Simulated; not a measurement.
# ClLi, a composed functional: a self-consistent calculation at fixed positions

Program: an electronic-structure code (development build), plane waves with its own PAW datasets. The system is an isolated atom, molecule or cluster in a periodic box.

## Input

Lengths are in Å, energies in eV and positions fractional. Keys for the starting density, mixing and convergence are left out.

```yaml
crystal:
  lattice:
    - [10.412643, 0.0, 0.0]
    - [0.0, 10.412643, 0.0]
    - [0.0, 0.0, 10.412643]
  atoms:
    - { symbol: Cl, position: [0.5, 0.5, 0.402629998], spin: 1.0 }
    - { symbol: Li, position: [0.5, 0.5, 0.597370002], spin: 1.0 }
kpoints:
  mp_grid: { grid: [1, 1, 1], shift: [0, 0, 0] }
magnetization:
  spin_polarized: true
scf:
  occupations: { method: fermi_dirac, width: 0.0423 }
hamiltonian:
  pseudopotentials: { kind: paw }
  xc:
    exchange: pbe
    correlation: pbe
    exx: { coeff: 0.311, omega: 0.303 }
basis:
  ecutwfc: 420
```

## Result

- Free energy: -1286.8811 eV per cell, -643.4405 eV per atom (its zero depends on the PAW datasets)
- Energy extrapolated to zero smearing: -1286.8811 eV per cell
- Valence electrons: 10
- k-points at the start of the run: 1
- Spin: collinear, with every site's spin moment under 0.01 μB

Electrons near each atom are the smooth valence density's integral over a sphere (radii in Å: Cl 1.28, Li 1.40). The spheres may overlap, only waves up to 11 Å⁻¹ are summed, and the values aren't ionic charges.

| Atom | Electrons |
|---|---|
| Cl 1 | 6.24 |
| Li 2 | 2.75 |

Long-wave Fourier components of the smooth valence density, as its integral over the cell times exp(-iG·r), in electrons:

| h k l | d, Å | Re | Im |
|---|---|---|---|
| 0 0 1 | 10.413 | -7.84 | -2.88 |
| 0 1 0 | 10.413 | -9.43 | 0.00 |
| 1 0 0 | 10.413 | -9.43 | 0.00 |
| 0 1 1 | 7.363 | 7.40 | 2.63 |
| 0 1 -1 | 7.363 | 7.40 | -2.63 |
| 1 0 1 | 7.363 | 7.40 | 2.63 |
| 1 0 -1 | 7.363 | 7.40 | -2.63 |
| 1 1 0 | 7.363 | 8.90 | 0.00 |
| 1 -1 0 | 7.363 | 8.90 | 0.00 |
| 1 1 1 | 6.012 | -6.99 | -2.40 |
| 1 1 -1 | 6.012 | -6.99 | 2.40 |
| 1 -1 1 | 6.012 | -6.99 | -2.40 |
| 1 -1 -1 | 6.012 | -6.99 | 2.40 |
| 0 0 2 | 5.206 | 3.03 | 3.62 |

This state isn't known to be the ground state.
